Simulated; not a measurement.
# Na6Mn2V2As2, a composed functional: a self-consistent calculation at fixed positions

Program: an electronic-structure code (development build), plane waves with its own PAW datasets. The cell is a stack of two films. It was generated, and needn't be a real material.

## Input

Lengths are in Å, energies in eV and positions fractional. Keys for the starting density, mixing and convergence are left out.

```yaml
crystal:
  lattice:
    - [3.514636, -0.014486, 0.033617]
    - [0.7983, 6.140632, 0.006104]
    - [0.111395, -0.003296, 11.525784]
  atoms:
    - { symbol: Na, position: [0.40835, 0.929753, 0.10916] }
    - { symbol: Na, position: [0.770539, 0.119913, 0.303627] }
    - { symbol: Na, position: [0.188696, 0.349954, 0.499131] }
    - { symbol: Na, position: [0.695448, 0.355707, 0.080717] }
    - { symbol: Na, position: [0.0218, 0.562908, 0.282247] }
    - { symbol: Na, position: [0.436697, 0.772753, 0.460788] }
    - { symbol: Mn, position: [0.748205, 0.198545, 0.731321] }
    - { symbol: Mn, position: [0.254515, 0.512637, 0.895259] }
    - { symbol: V, position: [0.197562, 0.837827, 0.721442] }
    - { symbol: V, position: [0.721934, 0.841926, 0.906024] }
    - { symbol: As, position: [0.7197, 0.548265, 0.724276] }
    - { symbol: As, position: [0.233357, 0.100896, 0.891867] }
kpoints:
  mp_grid: { grid: [5, 3, 2], shift: [0.0, 0.5, 0.0] }
magnetization:
  spin_polarized: false
scf:
  occupations: { method: cold, width: 0.0125 }
  lower_state_search: "off"
hamiltonian:
  pseudopotentials: { kind: paw }
  xc: { exchange: r2scan, correlation: pbesol }
basis:
  ecutwfc: 500
```

## Result

- Free energy: -32333.0538 eV per cell, -2694.4212 eV per atom (its zero depends on the PAW datasets)
- Energy extrapolated to zero smearing: -32333.0539 eV per cell
- Valence electrons: 140
- k-points at the start of the run: 16
- Spin: not polarised

Electrons near each atom are the smooth valence density's integral over a sphere (radii in Å: Na 1.40, Mn 1.40, V 1.40, As 1.40). The spheres may overlap, only waves up to 11 Å⁻¹ are summed, and the values aren't ionic charges.

| Atom | Electrons |
|---|---|
| Na 1 | 8.41 |
| Na 2 | 8.36 |
| Na 3 | 8.29 |
| Na 4 | 8.35 |
| Na 5 | 8.35 |
| Na 6 | 8.31 |
| Mn 7 | 14.55 |
| Mn 8 | 14.34 |
| V 9 | 12.15 |
| V 10 | 12.35 |
| As 11 | 14.53 |
| As 12 | 14.56 |

Long-wave Fourier components of the smooth valence density, as its integral over the cell times exp(-iG·r), in electrons:

| h k l | d, Å | Re | Im |
|---|---|---|---|
| 0 0 1 | 11.524 | 19.6 | 37.5 |
| 0 1 0 | 6.144 | -1.79 | -0.22 |
| 0 0 2 | 5.762 | -18.5 | 22.5 |
| 0 1 -1 | 5.423 | 10.4 | 0.10 |
| 0 1 1 | 5.420 | 4.82 | -2.17 |
| 0 1 -2 | 4.204 | 4.38 | -0.87 |
| 0 1 2 | 4.202 | -3.03 | 3.20 |
| 0 0 3 | 3.841 | -2.44 | -7.67 |
| 1 0 0 | 3.487 | -4.25 | -0.21 |
| 1 0 1 | 3.355 | -4.47 | -2.54 |
| 1 0 -1 | 3.320 | -6.38 | -0.91 |
| 0 1 -3 | 3.258 | -0.40 | -0.77 |
| 0 1 3 | 3.256 | -1.78 | -0.98 |
| 1 1 0 | 3.209 | 2.75 | -8.91 |

This state isn't known to be the ground state.
